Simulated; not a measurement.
# Se4Sb2Tl2, a composed functional: a self-consistent calculation at fixed positions

Program: an electronic-structure code (development build), plane waves with its own PAW datasets. The cell is strained, with displaced atoms. It was generated, and needn't be a real material.

## Input

Lengths are in Å, energies in eV and positions fractional. Keys for the starting density, mixing and convergence are left out.

```yaml
crystal:
  lattice:
    - [4.215271, 0.026324, -0.041776]
    - [0.028339, 4.636279, 0.014916]
    - [-0.11993, 0.039776, 12.040289]
  atoms:
    - { symbol: Se, position: [0.017909, 0.516003, 0.263257] }
    - { symbol: Se, position: [0.555456, 0.506644, 0.753263] }
    - { symbol: Se, position: [0.018304, 0.485596, 0.740514] }
    - { symbol: Se, position: [0.518732, 0.491786, 0.238176] }
    - { symbol: Sb, position: [0.020793, 0.022604, 0.999611] }
    - { symbol: Sb, position: [0.525226, 0.009586, 0.500185] }
    - { symbol: Tl, position: [0.488883, 0.456093, 0.985475] }
    - { symbol: Tl, position: [0.012303, 0.484966, 0.506985] }
kpoints:
  mp_grid: { grid: [3, 3, 1], shift: [0, 0, 0] }
magnetization:
  spin_polarized: false
scf:
  occupations: { method: fermi_dirac }
hamiltonian:
  pseudopotentials: { kind: paw }
  xc:
    exchange: pbe
    correlation: pbe
    exx: { coeff: 0.308, omega: 0.235 }
basis:
  ecutwfc: 420
```

## Result

The hybrid ran on the mesh above. Its free energy and density were then corrected to a 4×4×2 mesh, by adding the change that a PBE run showed between the two meshes.

- Free energy: -57751.6867 eV per cell, -7218.9608 eV per atom (its zero depends on the PAW datasets)
- Valence electrons: 120
- k-points at the start of the run: 5
- Spin: not polarised

Electrons near each atom are the smooth valence density's integral over a sphere (radii in Å: Se 1.40, Sb 1.40, Tl 1.40). The spheres may overlap, only waves up to 11 Å⁻¹ are summed, and the values aren't ionic charges.

| Atom | Electrons |
|---|---|
| Se 1 | 15.47 |
| Se 2 | 15.66 |
| Se 3 | 15.67 |
| Se 4 | 15.45 |
| Sb 5 | 12.92 |
| Sb 6 | 12.90 |
| Tl 7 | 11.28 |
| Tl 8 | 11.26 |

Long-wave Fourier components of the smooth valence density, as its integral over the cell times exp(-iG·r), in electrons:

| h k l | d, Å | Re | Im |
|---|---|---|---|
| 0 0 1 | 12.038 | -0.78 | 1.77 |
| 0 0 2 | 6.019 | -9.68 | 0.19 |
| 0 1 0 | 4.636 | -48.9 | -5.87 |
| 0 1 1 | 4.336 | 2.41 | -3.90 |
| 0 1 -1 | 4.316 | -0.67 | -1.37 |
| 1 0 0 | 4.214 | 0.75 | 1.90 |
| 0 0 3 | 4.013 | 1.54 | 3.22 |
| 1 0 -1 | 4.003 | 3.46 | -2.90 |
| 1 0 1 | 3.953 | -1.89 | -2.37 |
| 0 1 2 | 3.685 | 52.0 | -5.05 |
| 0 1 -2 | 3.661 | 52.0 | -5.09 |
| 1 0 -2 | 3.485 | -0.55 | -3.40 |
| 1 0 2 | 3.420 | -0.21 | -3.79 |
| 1 1 0 | 3.138 | -1.16 | -0.54 |

This state isn't known to be the ground state.
